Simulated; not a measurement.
# PbGeS4Li2, PBE with spin-orbit coupling: a self-consistent calculation at fixed positions

Program: an electronic-structure code (development build), plane waves with its own PAW datasets. The cell is strained, with displaced atoms. It was generated, and needn't be a real material.

## Input

Lengths are in Å, energies in eV and positions fractional. Keys for the starting density, mixing and convergence are left out.

```yaml
crystal:
  lattice:
    - [-3.517796, 3.31587, 3.864921]
    - [3.32945, -3.400315, 3.777595]
    - [3.330109, 3.212628, -3.935896]
  atoms:
    - { symbol: Pb, position: [0.00654, 0.00831, 0.98275] }
    - { symbol: Ge, position: [0.529707, 0.509567, 0.062304] }
    - { symbol: S, position: [0.486525, 0.502411, 0.606321] }
    - { symbol: S, position: [0.57262, 0.166429, 0.04276] }
    - { symbol: S, position: [0.8597, 0.844802, 0.408159] }
    - { symbol: S, position: [0.148831, 0.518048, 0.969963] }
    - { symbol: Li, position: [0.77171, 0.268005, 0.537793] }
    - { symbol: Li, position: [0.25651, 0.738491, 0.506438] }
kpoints:
  mp_grid: { grid: [4, 4, 4], shift: [0.0, 0.5, 0.0] }
magnetization:
  noncollinear: true
  spin_orbit: true
scf:
  occupations: { method: fermi_dirac }
hamiltonian:
  pseudopotentials: { kind: paw_fr }
  xc: pbe
basis:
  ecutwfc: 420
```

## Result

- Free energy: -20262.5259 eV per cell, -2532.8157 eV per atom (its zero depends on the PAW datasets)
- Energy extrapolated to zero smearing: -20262.5259 eV per cell
- Valence electrons: 58
- k-points at the start of the run: 32
- Spin: spinor wavefunctions, with every site's spin moment under 0.01 μB

Electrons near each atom are the smooth valence density's integral over a sphere (radii in Å: Pb 1.40, Ge 1.40, S 1.32, Li 1.40). The spheres may overlap, only waves up to 11 Å⁻¹ are summed, and the values aren't ionic charges.

| Atom | Electrons |
|---|---|
| Pb 1 | 11.84 |
| Ge 2 | 13.71 |
| S 3 | 5.26 |
| S 4 | 5.43 |
| S 5 | 5.67 |
| S 6 | 5.41 |
| Li 7 | 2.99 |
| Li 8 | 2.75 |

Long-wave Fourier components of the smooth valence density, as its integral over the cell times exp(-iG·r), in electrons:

| h k l | d, Å | Re | Im |
|---|---|---|---|
| 1 0 -1 | 5.139 | -4.25 | -5.53 |
| 0 1 -1 | 5.017 | -2.21 | -6.35 |
| 1 0 0 | 4.900 | -3.73 | 3.16 |
| 0 1 0 | 4.894 | -5.84 | 0.54 |
| 1 -1 0 | 4.794 | 19.6 | -0.22 |
| 0 0 1 | 4.525 | 17.6 | -2.64 |
| 1 1 -1 | 3.817 | 9.16 | 0.52 |
| 1 -1 -1 | 3.323 | 13.3 | 2.19 |
| 1 -1 1 | 3.260 | 9.79 | -3.78 |
| 2 0 -1 | 3.013 | 18.8 | -9.93 |
| 1 1 -2 | 2.993 | 19.6 | 12.4 |
| 0 2 -1 | 2.960 | 19.2 | -6.35 |
| 2 -1 -1 | 2.851 | -0.23 | 2.91 |
| 1 1 0 | 2.848 | 19.9 | 3.62 |

This state isn't known to be the ground state.
